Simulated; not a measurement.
# NaScSe2, a composed functional: a self-consistent calculation at fixed positions

Program: an electronic-structure code (development build), plane waves with its own PAW datasets. The cell is a slab in vacuum. It was generated, and needn't be a real material.

## Input

Lengths are in Å, energies in eV and positions fractional. Keys for the starting density, mixing and convergence are left out.

```yaml
crystal:
  lattice:
    - [3.976941, 0.0, 0.0]
    - [2.043825, -3.529193, 0.0]
    - [0.0, 0.0, 21.89936796]
  atoms:
    - { symbol: Na, position: [0.681554, 0.767145, 0.61186095] }
    - { symbol: Sc, position: [0.407301, 0.393064, 0.45782659] }
    - { symbol: Se, position: [0.055324, 0.053367, 0.52521353] }
    - { symbol: Se, position: [0.710056, 0.717465, 0.38813906] }
kpoints:
  mp_grid: { grid: [5, 5, 1], shift: [0.0, 0.0, 0.0] }
magnetization:
  spin_polarized: false
scf:
  occupations: { method: fermi_dirac }
  lower_state_search: "off"
hamiltonian:
  pseudopotentials: { kind: paw }
  xc: { exchange: slater, correlation: lyp }
efield:
  axis: 3
  dipole_correction: true
basis:
  ecutwfc: 420
```

## Result

- Free energy: -14218.0028 eV per cell, -3554.5007 eV per atom (its zero depends on the PAW datasets)
- Energy extrapolated to zero smearing: -14217.9830 eV per cell
- Valence electrons: 52
- k-points at the start of the run: 13
- Spin: not polarised

Electrons near each atom are the smooth valence density's integral over a sphere (radii in Å: Na 1.40, Sc 1.40, Se 1.40). The spheres may overlap, only waves up to 11 Å⁻¹ are summed, and the values aren't ionic charges.

| Atom | Electrons |
|---|---|
| Na 1 | 8.22 |
| Sc 2 | 9.45 |
| Se 3 | 15.03 |
| Se 4 | 14.88 |

Long-wave Fourier components of the smooth valence density, as its integral over the cell times exp(-iG·r), in electrons:

| h k l | d, Å | Re | Im |
|---|---|---|---|
| 0 0 1 | 21.899 | -45.0 | -4.90 |
| 0 0 2 | 10.950 | 27.7 | 7.19 |
| 0 0 3 | 7.300 | -8.24 | -5.67 |
| 0 0 4 | 5.475 | -5.06 | 1.26 |
| 0 0 5 | 4.380 | 8.15 | 3.73 |
| 0 0 6 | 3.650 | -2.46 | -7.13 |
| 0 1 0 | 3.529 | 4.17 | 10.4 |
| 1 1 0 | 3.488 | -5.85 | -8.35 |
| 0 1 1 | 3.484 | -2.08 | -0.86 |
| 0 1 -1 | 3.484 | -7.08 | -11.4 |
| 1 1 1 | 3.445 | 2.96 | 10.2 |
| 1 1 -1 | 3.445 | 0.98 | 3.23 |
| 1 0 0 | 3.442 | -0.47 | 9.93 |
| 1 0 1 | 3.400 | 1.95 | -2.63 |

This state isn't known to be the ground state.
